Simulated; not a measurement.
# Si4Sr2Pd4, PBE: a self-consistent calculation at fixed positions

Program: an electronic-structure code (development build), plane waves with its own PAW datasets. The cell is strained, with displaced atoms. It was generated, and needn't be a real material.

## Input

Lengths are in Å, energies in eV and positions fractional. Keys for the starting density, mixing and convergence are left out.

```yaml
crystal:
  lattice:
    - [-2.325095, 6.492658, 4.975976]
    - [4.246918, -0.139188, 0.006238]
    - [2.046718, 2.067212, -4.970457]
  atoms:
    - { symbol: Si, position: [0.184519, 0.381409, 0.437886] }
    - { symbol: Si, position: [0.682546, 0.368567, 0.93102] }
    - { symbol: Si, position: [0.310562, 0.626735, 0.059915] }
    - { symbol: Si, position: [0.821749, 0.636192, 0.5611] }
    - { symbol: Sr, position: [0.986148, 0.989142, 0.997667] }
    - { symbol: Sr, position: [0.505435, 0.993243, 0.513353] }
    - { symbol: Pd, position: [0.376904, 0.257066, 0.876591] }
    - { symbol: Pd, position: [0.870886, 0.253321, 0.361818] }
    - { symbol: Pd, position: [0.123116, 0.753927, 0.625813] }
    - { symbol: Pd, position: [0.623724, 0.754725, 0.130148] }
kpoints:
  mp_grid: { grid: [3, 5, 4], shift: [0.5, 0.0, 0.0] }
magnetization:
  spin_polarized: false
scf:
  occupations: { method: fermi_dirac }
  lower_state_search: "off"
hamiltonian:
  pseudopotentials: { kind: paw }
  xc: pbe
basis:
  ecutwfc: 420
```

## Result

- Free energy: -37530.2652 eV per cell, -3753.0265 eV per atom (its zero depends on the PAW datasets)
- Energy extrapolated to zero smearing: -37530.1705 eV per cell
- Valence electrons: 108
- k-points at the start of the run: 31
- Spin: not polarised

Electrons near each atom are the smooth valence density's integral over a sphere (radii in Å: Si 1.40, Sr 1.40, Pd 1.40). The spheres may overlap, only waves up to 11 Å⁻¹ are summed, and the values aren't ionic charges.

| Atom | Electrons |
|---|---|
| Si 1 | 3.53 |
| Si 2 | 3.60 |
| Si 3 | 3.54 |
| Si 4 | 3.61 |
| Sr 5 | 8.14 |
| Sr 6 | 8.13 |
| Pd 7 | 17.51 |
| Pd 8 | 17.53 |
| Pd 9 | 17.53 |
| Pd 10 | 17.51 |

Long-wave Fourier components of the smooth valence density, as its integral over the cell times exp(-iG·r), in electrons:

| h k l | d, Å | Re | Im |
|---|---|---|---|
| 1 0 0 | 7.857 | -0.26 | 1.44 |
| 0 0 1 | 5.236 | 0.74 | -0.41 |
| 1 0 -1 | 4.975 | -46.6 | 0.92 |
| 2 0 0 | 3.928 | 7.12 | 0.61 |
| 1 0 1 | 3.924 | 8.01 | -0.11 |
| 0 1 0 | 3.905 | 6.72 | 0.79 |
| 1 -1 -1 | 3.897 | 5.31 | 0.01 |
| 1 -1 0 | 3.830 | -0.26 | 0.47 |
| 0 1 1 | 3.639 | -0.72 | -0.84 |
| 2 0 -1 | 3.610 | -0.16 | 0.97 |
| 2 -1 -1 | 3.360 | -0.24 | 0.01 |
| 1 1 0 | 3.238 | 0.40 | 1.62 |
| 2 -1 0 | 3.113 | -33.5 | -2.17 |
| 1 1 1 | 2.916 | -32.7 | 0.98 |

This state isn't known to be the ground state.
